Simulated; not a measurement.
# Hg2As2Co2, PBE: a self-consistent calculation at fixed positions

Program: an electronic-structure code (development build), plane waves with its own PAW datasets. The cell is a known structure type with other elements put in, at an estimated volume. It was generated, and needn't be a real material.

## Input

Lengths are in Å, energies in eV and positions fractional. Keys for the starting density, mixing and convergence are left out.

```yaml
crystal:
  lattice:
    - [4.134668, 0.0, 0.0]
    - [0.0, 4.134668, 0.0]
    - [0.0, 0.0, 6.511501]
  atoms:
    - { symbol: Hg, position: [0.0, 0.0, 0.0] }
    - { symbol: Hg, position: [0.5, 0.5, 0.0] }
    - { symbol: As, position: [0.5, 0.0, 0.665] }
    - { symbol: As, position: [0.0, 0.5, 0.335] }
    - { symbol: Co, position: [0.5, 0.0, 0.25] }
    - { symbol: Co, position: [0.0, 0.5, 0.75] }
kpoints:
  mp_grid: { grid: [4, 4, 3], shift: [0.0, 0.0, 0.0] }
magnetization:
  spin_polarized: false
scf:
  occupations: { method: fermi_dirac, width: 0.1083 }
  lower_state_search: "off"
hamiltonian:
  pseudopotentials: { kind: paw }
  xc: pbe
basis:
  ecutwfc: 420
```

## Result

- Free energy: -47587.4142 eV per cell, -7931.2357 eV per atom (its zero depends on the PAW datasets)
- Energy extrapolated to zero smearing: -47587.2772 eV per cell
- Valence electrons: 104
- k-points at the start of the run: 12
- Spin: not polarised

Electrons near each atom are the smooth valence density's integral over a sphere (radii in Å: Hg 1.40, As 1.40, Co 1.39). The spheres may overlap, only waves up to 11 Å⁻¹ are summed, and the values aren't ionic charges.

| Atom | Electrons |
|---|---|
| Hg 1 | 18.85 |
| Hg 2 | 18.85 |
| As 3 | 13.73 |
| As 4 | 13.73 |
| Co 5 | 16.46 |
| Co 6 | 16.46 |

Long-wave Fourier components of the smooth valence density, as its integral over the cell times exp(-iG·r), in electrons:

| h k l | d, Å | Re | Im |
|---|---|---|---|
| 0 0 1 | 6.511 | 21.9 | 0.00 |
| 0 1 1 | 3.490 | 0.00 | -8.21 |
| 0 1 -1 | 3.490 | 0.00 | 8.21 |
| 1 0 1 | 3.490 | 0.00 | 8.21 |
| 1 0 -1 | 3.490 | 0.00 | -8.21 |
| 0 0 2 | 3.256 | -9.72 | 0.00 |
| 1 1 0 | 2.924 | -20.0 | 0.00 |
| 1 -1 0 | 2.924 | -20.0 | 0.00 |
| 1 1 1 | 2.667 | 31.7 | 0.00 |
| 1 1 -1 | 2.667 | 31.7 | 0.00 |
| 1 -1 1 | 2.667 | 31.7 | 0.00 |
| 1 -1 -1 | 2.667 | 31.7 | 0.00 |
| 0 1 2 | 2.558 | 0.00 | -15.6 |
| 0 1 -2 | 2.558 | 0.00 | 15.6 |

This state isn't known to be the ground state.
